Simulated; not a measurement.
# Hf2SnCl6, r2SCAN0: a self-consistent calculation at fixed positions

Program: an electronic-structure code (development build), plane waves with its own PAW datasets. The cell is a known structure type with other elements put in, at an estimated volume. It was generated, and needn't be a real material.

## Input

Lengths are in Å, energies in eV and positions fractional. Keys for the starting density, mixing and convergence are left out.

```yaml
crystal:
  lattice:
    - [0.0, 4.69785, 4.69785]
    - [4.69785, 0.0, 4.69785]
    - [4.69785, 4.69785, 0.0]
  atoms:
    - { symbol: Hf, position: [0.25, 0.25, 0.25] }
    - { symbol: Hf, position: [0.75, 0.75, 0.75] }
    - { symbol: Sn, position: [0.0, 0.0, 0.0] }
    - { symbol: Cl, position: [0.755, 0.245, 0.245] }
    - { symbol: Cl, position: [0.245, 0.755, 0.245] }
    - { symbol: Cl, position: [0.245, 0.755, 0.755] }
    - { symbol: Cl, position: [0.755, 0.245, 0.755] }
    - { symbol: Cl, position: [0.245, 0.245, 0.755] }
    - { symbol: Cl, position: [0.755, 0.755, 0.245] }
kpoints:
  mp_grid: { grid: [2, 2, 2], shift: [0, 0, 0] }
magnetization:
  spin_polarized: false
scf:
  occupations: { method: fermi_dirac }
hamiltonian:
  pseudopotentials: { kind: paw }
  xc: r2scan0
basis:
  ecutwfc: 500
```

## Result

The hybrid ran on the mesh above. Its free energy and density were then corrected to a 4×4×4 mesh, by adding the change that an r2SCAN run showed between the two meshes.

- Free energy: -43992.7739 eV per cell, -4888.0860 eV per atom (its zero depends on the PAW datasets)
- Valence electrons: 108
- k-points at the start of the run: 3
- Spin: not polarised

Electrons near each atom are the smooth valence density's integral over a sphere (radii in Å: Hf 1.40, Sn 1.40, Cl 1.28). The spheres may overlap, only waves up to 11 Å⁻¹ are summed, and the values aren't ionic charges.

| Atom | Electrons |
|---|---|
| Hf 1 | 23.45 |
| Hf 2 | 23.45 |
| Sn 3 | 12.81 |
| Cl 4 | 6.32 |
| Cl 5 | 6.32 |
| Cl 6 | 6.32 |
| Cl 7 | 6.32 |
| Cl 8 | 6.32 |
| Cl 9 | 6.32 |

Long-wave Fourier components of the smooth valence density, as its integral over the cell times exp(-iG·r), in electrons:

| h k l | d, Å | Re | Im |
|---|---|---|---|
| 0 0 1 | 5.425 | 12.4 | 0.00 |
| 0 1 0 | 5.425 | 12.4 | 0.00 |
| 1 0 0 | 5.425 | 12.4 | 0.00 |
| 1 1 1 | 5.425 | 12.4 | 0.00 |
| 0 1 1 | 4.698 | -21.4 | 0.00 |
| 1 0 1 | 4.698 | -21.4 | 0.00 |
| 1 1 0 | 4.698 | -21.4 | 0.00 |
| 0 1 -1 | 3.322 | 37.3 | 0.00 |
| 1 0 -1 | 3.322 | 37.3 | 0.00 |
| 1 1 2 | 3.322 | 37.3 | 0.00 |
| 1 2 1 | 3.322 | 37.3 | 0.00 |
| 1 -1 0 | 3.322 | 37.3 | 0.00 |
| 2 1 1 | 3.322 | 37.3 | 0.00 |
| 1 2 2 | 2.833 | 7.43 | 0.00 |

This state isn't known to be the ground state.
